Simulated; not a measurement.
# K4Sc2F12Na2, a composed functional: a self-consistent calculation at fixed positions

Program: an electronic-structure code (development build), plane waves with its own PAW datasets. The cell is disordered. It was generated, and needn't be a real material.

## Input

Lengths are in Å, energies in eV and positions fractional. Keys for the starting density, mixing and convergence are left out.

```yaml
crystal:
  lattice:
    - [8.4255, 0.098767, 0.164771]
    - [-0.360422, 6.935181, 0.795585]
    - [-0.228008, 1.372496, 5.708005]
  atoms:
    - { symbol: K, position: [0.148114, 0.830254, 0.101989] }
    - { symbol: K, position: [0.176855, 0.278712, 0.217388] }
    - { symbol: K, position: [0.876243, 0.907381, 0.490913] }
    - { symbol: K, position: [0.303308, 0.663523, 0.683905] }
    - { symbol: Sc, position: [0.551287, 0.334116, 0.652314] }
    - { symbol: Sc, position: [0.871693, 0.487552, 0.358616] }
    - { symbol: F, position: [0.697684, 0.204909, 0.411453] }
    - { symbol: F, position: [0.466991, 0.168456, 0.378733] }
    - { symbol: F, position: [0.151576, 0.989773, 0.635652] }
    - { symbol: F, position: [0.924281, 0.579937, 0.851314] }
    - { symbol: F, position: [0.766399, 0.543018, 0.69862] }
    - { symbol: F, position: [0.443252, 0.785966, 0.272701] }
    - { symbol: F, position: [0.637513, 0.434021, 0.161744] }
    - { symbol: F, position: [0.359735, 0.508216, 0.363282] }
    - { symbol: F, position: [0.293098, 0.265649, 0.81924] }
    - { symbol: F, position: [0.448341, 0.458048, 0.09002] }
    - { symbol: F, position: [0.383601, 0.045749, 0.832664] }
    - { symbol: F, position: [0.433535, 0.044162, 0.107469] }
    - { symbol: Na, position: [0.869582, 0.221179, 0.902452] }
    - { symbol: Na, position: [0.659556, 0.81024, 0.019466] }
kpoints:
  mp_grid: { grid: [2, 3, 3], shift: [0.0, 0.0, 0.5] }
magnetization:
  spin_polarized: false
scf:
  occupations: { method: fermi_dirac }
  lower_state_search: "off"
hamiltonian:
  pseudopotentials: { kind: paw }
  xc: { exchange: r2scan, correlation: pbe }
basis:
  ecutwfc: 500
```

## Result

- Free energy: -23134.9057 eV per cell, -1156.7453 eV per atom (its zero depends on the PAW datasets)
- Energy extrapolated to zero smearing: -23134.7366 eV per cell
- Valence electrons: 160
- k-points at the start of the run: 10
- Spin: not polarised

Electrons near each atom are the smooth valence density's integral over a sphere (radii in Å: K 1.40, Sc 1.40, F 0.96, Na 1.40). The spheres may overlap, only waves up to 11 Å⁻¹ are summed, and the values aren't ionic charges.

| Atom | Electrons |
|---|---|
| K 1 | 7.86 |
| K 2 | 7.90 |
| K 3 | 7.92 |
| K 4 | 7.90 |
| Sc 5 | 9.10 |
| Sc 6 | 9.34 |
| F 7 | 6.73 |
| F 8 | 6.68 |
| F 9 | 6.72 |
| F 10 | 6.76 |
| F 11 | 6.77 |
| F 12 | 6.67 |
| F 13 | 6.71 |
| F 14 | 6.71 |
| F 15 | 6.76 |
| F 16 | 6.70 |
| F 17 | 6.69 |
| F 18 | 6.60 |
| Na 19 | 8.28 |
| Na 20 | 8.25 |

Long-wave Fourier components of the smooth valence density, as its integral over the cell times exp(-iG·r), in electrons:

| h k l | d, Å | Re | Im |
|---|---|---|---|
| 1 0 0 | 8.422 | -23.0 | -1.64 |
| 0 1 0 | 6.559 | -10.7 | -14.1 |
| 0 0 1 | 5.516 | 2.73 | -5.76 |
| 1 -1 0 | 5.262 | -0.09 | -27.0 |
| 0 1 1 | 5.192 | 3.81 | 7.79 |
| 1 1 0 | 5.092 | 2.65 | -3.74 |
| 1 0 -1 | 4.623 | -3.36 | -17.9 |
| 1 0 1 | 4.605 | -3.23 | 7.62 |
| 1 -1 -1 | 4.482 | -10.9 | 3.58 |
| 1 1 1 | 4.360 | -13.1 | -14.0 |
| 2 0 0 | 4.211 | -5.56 | 24.4 |
| 0 1 -1 | 3.648 | 1.58 | 1.14 |
| 2 -1 0 | 3.599 | 3.67 | -7.99 |
| 2 1 0 | 3.490 | 4.60 | -11.1 |

This state isn't known to be the ground state.
